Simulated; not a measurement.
# Ru3DyTe2, r2SCAN: a self-consistent calculation at fixed positions

Program: an electronic-structure code (development build), plane waves with its own PAW datasets. The cell is a known structure type with other elements put in, at an estimated volume. It was generated, and needn't be a real material.

## Input

Lengths are in Å, energies in eV and positions fractional. Keys for the starting density, mixing and convergence are left out.

```yaml
crystal:
  lattice:
    - [3.315186, 5.742064, 0.0]
    - [-3.315186, 5.742064, 0.0]
    - [0.0, 0.0, 3.656964]
  atoms:
    - { symbol: Ru, position: [0.5, 0.5, 0.5] }
    - { symbol: Ru, position: [0.5, 0.0, 0.5] }
    - { symbol: Ru, position: [0.0, 0.5, 0.5] }
    - { symbol: Dy, position: [0.0, 0.0, 0.0] }
    - { symbol: Te, position: [0.3333, 0.3334, 0.0] }
    - { symbol: Te, position: [0.6666, 0.6667, 0.0] }
kpoints:
  mp_grid: { grid: [3, 3, 5], shift: [0.0, 0.0, 0.0] }
magnetization:
  spin_polarized: false
scf:
  occupations: { method: cold, width: 0.0645 }
hamiltonian:
  pseudopotentials: { kind: paw }
  xc: r2scan
basis:
  ecutwfc: 500
```

## Result

- Free energy: -42273.7958 eV per cell, -7045.6326 eV per atom (its zero depends on the PAW datasets)
- Energy extrapolated to zero smearing: -42273.7816 eV per cell
- Valence electrons: 100
- k-points at the start of the run: 23 (the crystal's symmetry wasn't imposed)
- Spin: not polarised

Electrons near each atom are the smooth valence density's integral over a sphere (radii in Å: Ru 1.40, Dy 1.40, Te 1.40). The spheres may overlap, only waves up to 11 Å⁻¹ are summed, and the values aren't ionic charges.

| Atom | Electrons |
|---|---|
| Ru 1 | 15.11 |
| Ru 2 | 15.11 |
| Ru 3 | 15.11 |
| Dy 4 | 17.64 |
| Te 5 | 14.35 |
| Te 6 | 14.35 |

Long-wave Fourier components of the smooth valence density, as its integral over the cell times exp(-iG·r), in electrons:

| h k l | d, Å | Re | Im |
|---|---|---|---|
| 0 1 0 | 5.742 | -10.3 | 0.00 |
| 1 0 0 | 5.742 | -10.3 | 0.00 |
| 1 1 0 | 5.742 | -10.2 | 0.00 |
| 0 0 1 | 3.657 | 1.92 | 0.00 |
| 1 -1 0 | 3.315 | 23.0 | 0.01 |
| 1 2 0 | 3.315 | 23.0 | -0.01 |
| 2 1 0 | 3.315 | 23.0 | 0.01 |
| 0 1 1 | 3.084 | 13.2 | 0.00 |
| 0 1 -1 | 3.084 | 13.2 | 0.00 |
| 1 0 1 | 3.084 | 13.2 | 0.00 |
| 1 0 -1 | 3.084 | 13.2 | 0.00 |
| 1 1 1 | 3.084 | 13.2 | 0.00 |
| 1 1 -1 | 3.084 | 13.2 | 0.00 |
| 0 2 0 | 2.871 | 31.1 | 0.01 |

This state isn't known to be the ground state.
